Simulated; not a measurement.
# V2Rb2Br6, PBE: a self-consistent calculation at fixed positions

Program: an electronic-structure code (development build), plane waves with its own PAW datasets. The cell is strained, with displaced atoms. It was generated, and needn't be a real material.

## Input

Lengths are in Å, energies in eV and positions fractional. Keys for the starting density, mixing and convergence are left out.

```yaml
crystal:
  lattice:
    - [7.75982, -0.162602, 0.161167]
    - [-4.020728, 6.368991, -0.081553]
    - [0.136626, -0.000949, 6.341649]
  atoms:
    - { symbol: V, position: [0.991158, 0.966367, 0.004877] }
    - { symbol: V, position: [0.016988, 0.021944, 0.565163] }
    - { symbol: Rb, position: [0.358166, 0.687255, 0.788167] }
    - { symbol: Rb, position: [0.650923, 0.351944, 0.29808] }
    - { symbol: Br, position: [0.137084, 0.358986, 0.235833] }
    - { symbol: Br, position: [0.888325, 0.252995, 0.792187] }
    - { symbol: Br, position: [0.635915, 0.854566, 0.289243] }
    - { symbol: Br, position: [0.78785, 0.602351, 0.727734] }
    - { symbol: Br, position: [0.170823, 0.913487, 0.28345] }
    - { symbol: Br, position: [0.318077, 0.135865, 0.748815] }
kpoints:
  mp_grid: { grid: [3, 3, 3], shift: [0.0, 0.0, 0.0] }
magnetization:
  spin_polarized: false
scf:
  occupations: { method: fermi_dirac }
  lower_state_search: "off"
hamiltonian:
  pseudopotentials: { kind: paw }
  xc: pbe
basis:
  ecutwfc: 420
```

## Result

- Free energy: -29066.8118 eV per cell, -2906.6812 eV per atom (its zero depends on the PAW datasets)
- Energy extrapolated to zero smearing: -29066.6097 eV per cell
- Valence electrons: 86
- k-points at the start of the run: 14
- Spin: not polarised

Electrons near each atom are the smooth valence density's integral over a sphere (radii in Å: V 1.40, Rb 1.40, Br 1.40). The spheres may overlap, only waves up to 11 Å⁻¹ are summed, and the values aren't ionic charges.

| Atom | Electrons |
|---|---|
| V 1 | 11.78 |
| V 2 | 11.95 |
| Rb 3 | 7.44 |
| Rb 4 | 7.45 |
| Br 5 | 6.05 |
| Br 6 | 6.06 |
| Br 7 | 6.04 |
| Br 8 | 6.07 |
| Br 9 | 6.20 |
| Br 10 | 6.20 |

Long-wave Fourier components of the smooth valence density, as its integral over the cell times exp(-iG·r), in electrons:

| h k l | d, Å | Re | Im |
|---|---|---|---|
| 1 -1 0 | 6.727 | 20.1 | -2.45 |
| 1 0 0 | 6.472 | 20.4 | -1.29 |
| 0 0 1 | 6.337 | -0.94 | 4.37 |
| 0 1 0 | 6.283 | 19.3 | -1.91 |
| 1 -1 1 | 4.699 | -1.62 | 5.12 |
| 1 0 1 | 4.611 | 4.75 | 2.77 |
| 1 -1 -1 | 4.532 | 0.42 | 0.95 |
| 0 1 1 | 4.464 | -1.82 | 3.33 |
| 0 1 -1 | 4.460 | 1.64 | 2.28 |
| 1 0 -1 | 4.449 | 0.14 | -5.11 |
| 2 -1 0 | 3.874 | 21.7 | -1.63 |
| 1 -2 0 | 3.754 | 23.6 | -5.01 |
| 1 1 0 | 3.620 | 19.5 | -10.1 |
| 2 -1 1 | 3.370 | 0.78 | 3.23 |

This state isn't known to be the ground state.
